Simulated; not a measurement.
# CoCl2, HSE06: a self-consistent calculation at fixed positions

Program: an electronic-structure code (development build), plane waves with its own PAW datasets. The cell is strained, with displaced atoms. It was generated, and needn't be a real material.

## Input

Lengths are in Å, energies in eV and positions fractional. Keys for the starting density, mixing and convergence are left out.

```yaml
crystal:
  lattice:
    - [1.775062, 3.010521, -0.057664]
    - [-1.807156, 3.029051, -0.010957]
    - [-1.87303, 0.950907, 5.795049]
  atoms:
    - { symbol: Co, position: [0.017182, 0.04737, 0.945466], spin: 3.0 }
    - { symbol: Cl, position: [0.257352, 0.559571, 0.732069], spin: 0.0 }
    - { symbol: Cl, position: [0.824484, 0.539357, 0.231691], spin: 0.0 }
kpoints:
  mp_grid: { grid: [6, 6, 3], shift: [0, 0, 0] }
magnetization:
  spin_polarized: true
scf:
  occupations: { method: gaussian, width: 0.192 }
hamiltonian:
  pseudopotentials: { kind: paw }
  xc: hse06
basis:
  ecutwfc: 420
```

## Result

- Free energy: -7287.8364 eV per cell, -2429.2788 eV per atom (its zero depends on the PAW datasets)
- Energy extrapolated to zero smearing: -7287.8364 eV per cell
- Valence electrons: 31
- k-points at the start of the run: 56
- Spin: collinear
- Total spin moment of the cell: about 3.0 μB

Electrons near each atom are the smooth valence density's integral over a sphere (radii in Å: Co 1.39, Cl 1.28). The spheres may overlap, only waves up to 11 Å⁻¹ are summed, and the values aren't ionic charges. The spin moments are the program's own, from other spheres that don't overlap.

| Atom | Electrons | Spin moment, μB |
|---|---|---|
| Co 1 | 16.01 | 2.67 |
| Cl 2 | 6.32 | 0.10 |
| Cl 3 | 6.22 | 0.10 |

Long-wave Fourier components of the smooth valence density, as its integral over the cell times exp(-iG·r), in electrons:

| h k l | d, Å | Re | Im |
|---|---|---|---|
| 0 0 1 | 5.780 | 14.4 | 5.03 |
| 0 1 1 | 3.053 | 12.0 | 0.66 |
| 1 0 0 | 3.001 | 13.7 | -1.70 |
| 1 1 0 | 2.986 | 10.5 | -4.30 |
| 1 0 -1 | 2.922 | 4.87 | -2.94 |
| 0 1 0 | 2.905 | 5.29 | -1.52 |
| 0 0 2 | 2.890 | 2.98 | 6.28 |
| 1 1 1 | 2.831 | 6.30 | 2.08 |
| 0 1 2 | 2.532 | 15.7 | 3.88 |
| 1 1 -1 | 2.505 | 12.2 | -10.8 |
| 1 0 1 | 2.464 | 15.6 | 1.93 |
| 1 0 -2 | 2.337 | 6.65 | -7.21 |
| 0 1 -1 | 2.296 | 8.71 | -6.44 |
| 1 1 2 | 2.252 | 10.6 | 2.77 |

This state isn't known to be the ground state.
